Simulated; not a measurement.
# NaSi, r2SCAN: a self-consistent calculation at fixed positions

Program: an electronic-structure code (development build), plane waves with its own PAW datasets. The system is an isolated atom, molecule or cluster in a periodic box.

## Input

Lengths are in Å, energies in eV and positions fractional. Keys for the starting density, mixing and convergence are left out.

```yaml
crystal:
  lattice:
    - [12.717767, 0.0, 0.0]
    - [0.0, 12.878095, 0.0]
    - [0.0, 0.0, 10.819825]
  atoms:
    - { symbol: Na, position: [0.071668, 0.944752, 0.312662] }
    - { symbol: Si, position: [0.850282, 0.14028, 0.247893] }
kpoints:
  mp_grid: { grid: [1, 1, 1], shift: [0.0, 0.0, 0.0] }
magnetization:
  spin_polarized: false
scf:
  occupations: { method: fermi_dirac }
  lower_state_search: "off"
hamiltonian:
  pseudopotentials: { kind: paw }
  xc: r2scan
basis:
  ecutwfc: 500
```

## Result

- Free energy: -2122.0029 eV per cell, -1061.0015 eV per atom (its zero depends on the PAW datasets)
- Energy extrapolated to zero smearing: -2121.8591 eV per cell
- Valence electrons: 13
- k-points at the start of the run: 1
- Spin: not polarised

Electrons near each atom are the smooth valence density's integral over a sphere (radii in Å: Na 1.40, Si 1.40). The spheres may overlap, only waves up to 11 Å⁻¹ are summed, and the values aren't ionic charges.

| Atom | Electrons |
|---|---|
| Na 1 | 8.10 |
| Si 2 | 2.57 |

Long-wave Fourier components of the smooth valence density, as its integral over the cell times exp(-iG·r), in electrons:

| h k l | d, Å | Re | Im |
|---|---|---|---|
| 0 1 0 | 12.878 | 10.5 | -0.22 |
| 1 0 0 | 12.718 | 10.0 | -0.44 |
| 0 0 1 | 10.820 | -3.16 | -11.6 |
| 1 1 0 | 9.049 | 11.9 | -0.63 |
| 1 -1 0 | 9.049 | 5.11 | -2.36 |
| 0 1 1 | 8.284 | -3.11 | -10.5 |
| 0 1 -1 | 8.284 | -2.78 | 8.36 |
| 1 0 1 | 8.241 | -3.26 | -7.60 |
| 1 0 -1 | 8.241 | -2.39 | 10.3 |
| 1 1 1 | 6.941 | -3.60 | -10.4 |
| 1 1 -1 | 6.941 | -2.46 | 11.0 |
| 1 -1 1 | 6.941 | -4.40 | -2.40 |
| 1 -1 -1 | 6.941 | -0.04 | 6.76 |
| 0 2 0 | 6.439 | 5.69 | 2.04 |

This state isn't known to be the ground state.
